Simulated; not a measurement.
# Ni5Y, a composed functional: a self-consistent calculation at fixed positions

Program: an electronic-structure code (development build), plane waves with its own PAW datasets. The cell is a known structure type with other elements put in, at an estimated volume. It was generated, and needn't be a real material.

## Input

Lengths are in Å, energies in eV and positions fractional. Keys for the starting density, mixing and convergence are left out.

```yaml
crystal:
  lattice:
    - [2.403795, 4.163491, 0.0]
    - [-2.403795, 4.163491, 0.0]
    - [0.0, 0.0, 4.00797]
  atoms:
    - { symbol: Ni, position: [0.5, 0.5, 0.5], spin: 2.0 }
    - { symbol: Ni, position: [0.5, 0.0, 0.5], spin: 2.0 }
    - { symbol: Ni, position: [0.0, 0.5, 0.5], spin: 2.0 }
    - { symbol: "Y", position: [0.0, 0.0, 0.0] }
    - { symbol: Ni, position: [0.3333, 0.3334, 0.0], spin: 2.0 }
    - { symbol: Ni, position: [0.6666, 0.6667, 0.0], spin: 2.0 }
kpoints:
  mp_grid: { grid: [4, 4, 5], shift: [0, 0, 0] }
magnetization:
  spin_polarized: true
scf:
  occupations: { method: fermi_dirac }
hamiltonian:
  pseudopotentials: { kind: paw }
  xc: { exchange: pbe, correlation: pbe, exx: { coeff: 0.105 } }
basis:
  ecutwfc: 420
```

## Result

- Free energy: -33045.6739 eV per cell, -5507.6123 eV per atom (its zero depends on the PAW datasets)
- Energy extrapolated to zero smearing: -33045.6256 eV per cell
- Valence electrons: 101
- k-points at the start of the run: 21
- Spin: collinear
- Total spin moment of the cell: about 2.1 μB

Electrons near each atom are the smooth valence density's integral over a sphere (radii in Å: Ni 1.38, Y 1.40). The spheres may overlap, only waves up to 11 Å⁻¹ are summed, and the values aren't ionic charges. The spin moments are the program's own, from other spheres that don't overlap.

| Atom | Electrons | Spin moment, μB |
|---|---|---|
| Ni 1 | 17.94 | 0.59 |
| Ni 2 | 17.94 | 0.59 |
| Ni 3 | 17.94 | 0.59 |
| Y 4 | 8.97 | -0.09 |
| Ni 5 | 17.92 | 0.42 |
| Ni 6 | 17.92 | 0.42 |

Long-wave Fourier components of the smooth valence density, as its integral over the cell times exp(-iG·r), in electrons:

| h k l | d, Å | Re | Im |
|---|---|---|---|
| 0 1 0 | 4.163 | -23.8 | 0.00 |
| 1 0 0 | 4.163 | -23.8 | 0.00 |
| 1 1 0 | 4.163 | -23.7 | 0.00 |
| 0 0 1 | 4.008 | -8.23 | 0.00 |
| 0 1 1 | 2.888 | 4.99 | 0.00 |
| 0 1 -1 | 2.888 | 4.99 | 0.00 |
| 1 0 1 | 2.888 | 4.99 | 0.00 |
| 1 0 -1 | 2.888 | 4.99 | 0.00 |
| 1 1 1 | 2.888 | 5.00 | 0.00 |
| 1 1 -1 | 2.888 | 5.00 | 0.00 |
| 1 -1 0 | 2.404 | 15.8 | 0.02 |
| 1 2 0 | 2.404 | 15.8 | -0.01 |
| 2 1 0 | 2.404 | 15.8 | 0.01 |
| 0 2 0 | 2.082 | 24.6 | 0.01 |

This state isn't known to be the ground state.
